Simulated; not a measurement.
# Ca6Ru2Sn7, r2SCAN: a self-consistent calculation at fixed positions

Program: an electronic-structure code (development build), plane waves with its own PAW datasets. The cell is a known structure type with other elements put in, then strained and with its atoms displaced. It was generated, and needn't be a real material.

## Input

Lengths are in Å, energies in eV and positions fractional. Keys for the starting density, mixing and convergence are left out.

```yaml
crystal:
  lattice:
    - [0.070555, 4.622169, 0.007594]
    - [7.140761, -2.200885, 0.486504]
    - [0.015332, -0.007268, -12.10008]
  atoms:
    - { symbol: Ca, position: [0.63649, 0.268239, 0.994575] }
    - { symbol: Ca, position: [0.308366, 0.69236, 0.004324] }
    - { symbol: Ca, position: [0.458807, 0.948177, 0.695803] }
    - { symbol: Ca, position: [0.562091, 0.088663, 0.304004] }
    - { symbol: Ca, position: [0.20275, 0.379988, 0.711613] }
    - { symbol: Ca, position: [0.782535, 0.605659, 0.285654] }
    - { symbol: Ru, position: [0.815261, 0.66203, 0.617481] }
    - { symbol: Ru, position: [0.154509, 0.335792, 0.394956] }
    - { symbol: Sn, position: [0.857327, 0.615491, 0.81334] }
    - { symbol: Sn, position: [0.171097, 0.366594, 0.166495] }
    - { symbol: Sn, position: [0.976542, 0.028253, 0.858134] }
    - { symbol: Sn, position: [0.012347, 0.985463, 0.133082] }
    - { symbol: Sn, position: [0.656736, 0.317622, 0.505053] }
    - { symbol: Sn, position: [0.309147, 0.698422, 0.480676] }
    - { symbol: Sn, position: [0.948182, 0.017457, 0.495846] }
kpoints:
  mp_grid: { grid: [4, 3, 2], shift: [0.5, 0.5, 0.5] }
magnetization:
  spin_polarized: false
scf:
  occupations: { method: fermi_dirac }
  lower_state_search: "off"
hamiltonian:
  pseudopotentials: { kind: paw }
  xc: r2scan
basis:
  ecutwfc: 500
```

## Result

- Free energy: -64987.9222 eV per cell, -4332.5281 eV per atom (its zero depends on the PAW datasets)
- Energy extrapolated to zero smearing: -64987.7761 eV per cell
- Valence electrons: 190
- k-points at the start of the run: 12
- Spin: not polarised

Electrons near each atom are the smooth valence density's integral over a sphere (radii in Å: Ca 1.40, Ru 1.40, Sn 1.40). The spheres may overlap, only waves up to 11 Å⁻¹ are summed, and the values aren't ionic charges.

| Atom | Electrons |
|---|---|
| Ca 1 | 8.40 |
| Ca 2 | 8.38 |
| Ca 3 | 8.47 |
| Ca 4 | 8.53 |
| Ca 5 | 8.43 |
| Ca 6 | 8.39 |
| Ru 7 | 15.15 |
| Ru 8 | 15.20 |
| Sn 9 | 12.50 |
| Sn 10 | 12.43 |
| Sn 11 | 12.31 |
| Sn 12 | 12.31 |
| Sn 13 | 12.43 |
| Sn 14 | 12.30 |
| Sn 15 | 12.29 |

Long-wave Fourier components of the smooth valence density, as its integral over the cell times exp(-iG·r), in electrons:

| h k l | d, Å | Re | Im |
|---|---|---|---|
| 0 0 1 | 12.073 | -26.2 | 0.64 |
| 0 1 0 | 7.174 | -6.46 | -6.08 |
| 0 1 -1 | 6.357 | 32.7 | 0.17 |
| 0 0 2 | 6.037 | 11.0 | 0.21 |
| 0 1 1 | 5.994 | -12.1 | -0.28 |
| 0 1 -2 | 4.779 | -7.05 | -2.54 |
| 0 1 2 | 4.474 | 12.6 | -2.15 |
| 1 0 0 | 4.438 | 27.9 | 2.98 |
| 1 -1 0 | 4.359 | 14.5 | 3.16 |
| 1 0 -1 | 4.194 | 20.6 | -6.47 |
| 1 0 1 | 4.138 | -9.67 | -3.78 |
| 1 -1 1 | 4.127 | 18.2 | -2.57 |
| 1 -1 -1 | 4.074 | -12.3 | -1.66 |
| 0 0 3 | 4.024 | -20.1 | -9.69 |

This state isn't known to be the ground state.
